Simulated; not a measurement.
# Rb3Ag3As2, a composed functional: a self-consistent calculation at fixed positions

Program: an electronic-structure code (development build), plane waves with its own PAW datasets. The cell is a known structure type with other elements put in, then strained and with its atoms displaced. It was generated, and needn't be a real material.

## Input

Lengths are in Å, energies in eV and positions fractional. Keys for the starting density, mixing and convergence are left out.

```yaml
crystal:
  lattice:
    - [3.417499, 5.660964, 0.033686]
    - [-2.816782, 5.314139, 0.008973]
    - [-2.987659, 1.68503, 7.291686]
  atoms:
    - { symbol: Rb, position: [0.507036, 0.02759, 0.45804] }
    - { symbol: Ag, position: [0.515615, 0.496212, 0.994072] }
    - { symbol: Ag, position: [0.006837, 0.480493, 0.018089] }
    - { symbol: Ag, position: [0.505566, 0.991846, 0.957335] }
    - { symbol: Rb, position: [0.050318, 0.908055, 0.265973] }
    - { symbol: Rb, position: [0.935079, 0.154352, 0.741418] }
    - { symbol: As, position: [0.751507, 0.449501, 0.242952] }
    - { symbol: As, position: [0.270496, 0.523353, 0.73932] }
kpoints:
  mp_grid: { grid: [3, 4, 3], shift: [0.5, 0.0, 0.5] }
magnetization:
  spin_polarized: false
scf:
  occupations: { method: fermi_dirac }
  lower_state_search: "off"
hamiltonian:
  pseudopotentials: { kind: paw }
  xc: { exchange: { rpw86: 0.74, b88: 0.26 }, correlation: lyp }
basis:
  ecutwfc: 420
```

## Result

- Free energy: -42538.7696 eV per cell, -5317.3462 eV per atom (its zero depends on the PAW datasets)
- Energy extrapolated to zero smearing: -42538.7693 eV per cell
- Valence electrons: 114
- k-points at the start of the run: 19
- Spin: not polarised

Electrons near each atom are the smooth valence density's integral over a sphere (radii in Å: Rb 1.40, Ag 1.40, As 1.40). The spheres may overlap, only waves up to 11 Å⁻¹ are summed, and the values aren't ionic charges.

| Atom | Electrons |
|---|---|
| Rb 1 | 7.43 |
| Ag 2 | 18.22 |
| Ag 3 | 18.05 |
| Ag 4 | 18.05 |
| Rb 5 | 7.54 |
| Rb 6 | 7.47 |
| As 7 | 14.24 |
| As 8 | 14.06 |

Long-wave Fourier components of the smooth valence density, as its integral over the cell times exp(-iG·r), in electrons:

| h k l | d, Å | Re | Im |
|---|---|---|---|
| 0 0 1 | 7.297 | 43.3 | 1.36 |
| 1 0 0 | 5.503 | -12.2 | 2.48 |
| 1 1 0 | 5.291 | -3.32 | -3.07 |
| 0 1 1 | 5.017 | -20.9 | 0.78 |
| 1 0 -1 | 5.013 | -31.2 | 9.69 |
| 1 1 1 | 4.902 | -29.7 | -6.78 |
| 0 1 0 | 4.671 | -25.5 | -6.40 |
| 1 0 1 | 3.958 | 9.69 | -4.07 |
| 1 1 -1 | 3.852 | 7.93 | -3.52 |
| 0 1 2 | 3.748 | 1.88 | 16.4 |
| 0 0 2 | 3.648 | 11.9 | 5.64 |
| 1 0 -2 | 3.448 | -23.3 | 13.8 |
| 1 1 2 | 3.428 | -31.0 | -5.55 |
| 0 1 -1 | 3.342 | -19.4 | -2.63 |

This state isn't known to be the ground state.
